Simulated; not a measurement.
# RuCl2O2H4, PBE0: a self-consistent calculation at fixed positions

Program: an electronic-structure code (development build), plane waves with its own PAW datasets. The cell is a known structure type with other elements put in, at an estimated volume. It was generated, and needn't be a real material.

## Input

Lengths are in Å, energies in eV and positions fractional. Keys for the starting density, mixing and convergence are left out.

```yaml
crystal:
  lattice:
    - [3.686477, 4.265716, 0.0]
    - [3.686477, -4.265716, 0.0]
    - [0.567046, 0.0, -3.596443]
  atoms:
    - { symbol: Ru, position: [0.0, 0.0, 0.0] }
    - { symbol: Cl, position: [0.2441, 0.2441, 0.4297] }
    - { symbol: Cl, position: [0.7559, 0.7559, 0.5703] }
    - { symbol: O, position: [0.2363, 0.7637, 0.0] }
    - { symbol: O, position: [0.7637, 0.2363, 0.0] }
    - { symbol: H, position: [0.390414, 0.770499, 0.852232] }
    - { symbol: H, position: [0.229501, 0.609586, 0.147768] }
    - { symbol: H, position: [0.609586, 0.229501, 0.147768] }
    - { symbol: H, position: [0.770499, 0.390414, 0.852232] }
kpoints:
  mp_grid: { grid: [2, 2, 4], shift: [0, 0, 0] }
magnetization:
  spin_polarized: false
scf:
  occupations: { method: fermi_dirac }
hamiltonian:
  pseudopotentials: { kind: paw }
  xc: pbe0
basis:
  ecutwfc: 420
```

## Result

The hybrid ran on the mesh above. Its free energy and density were then corrected to a 3×3×5 mesh, by adding the change that a PBE run showed between the two meshes.

- Free energy: -9241.1310 eV per cell, -1026.7923 eV per atom (its zero depends on the PAW datasets)
- Valence electrons: 46
- k-points at the start of the run: 9
- Spin: not polarised

Electrons near each atom are the smooth valence density's integral over a sphere (radii in Å: Ru 1.40, Cl 1.28, O 0.95, H 0.66). The spheres may overlap, only waves up to 11 Å⁻¹ are summed, and the values aren't ionic charges.

| Atom | Electrons |
|---|---|
| Ru 1 | 15.04 |
| Cl 2 | 6.25 |
| Cl 3 | 6.25 |
| O 4 | 6.08 |
| O 5 | 6.08 |
| H 6 | 1.05 |
| H 7 | 1.05 |
| H 8 | 1.05 |
| H 9 | 1.05 |

Long-wave Fourier components of the smooth valence density, as its integral over the cell times exp(-iG·r), in electrons:

| h k l | d, Å | Re | Im |
|---|---|---|---|
| 0 1 0 | 5.539 | 14.0 | 0.00 |
| 1 0 0 | 5.539 | 14.0 | 0.00 |
| 1 -1 0 | 4.266 | 9.79 | 0.00 |
| 1 1 0 | 3.642 | 13.5 | 0.00 |
| 0 0 1 | 3.596 | 14.4 | 0.00 |
| 0 1 1 | 3.194 | 6.71 | 0.00 |
| 1 0 1 | 3.194 | 6.71 | 0.00 |
| 0 1 -1 | 2.865 | 12.5 | 0.00 |
| 1 0 -1 | 2.865 | 12.5 | 0.00 |
| 1 1 1 | 2.785 | 24.6 | 0.00 |
| 0 2 0 | 2.770 | -6.43 | 0.00 |
| 2 0 0 | 2.770 | -6.43 | 0.00 |
| 1 -1 1 | 2.750 | -5.87 | 0.00 |
| 1 -1 -1 | 2.750 | -5.87 | 0.00 |

This state isn't known to be the ground state.
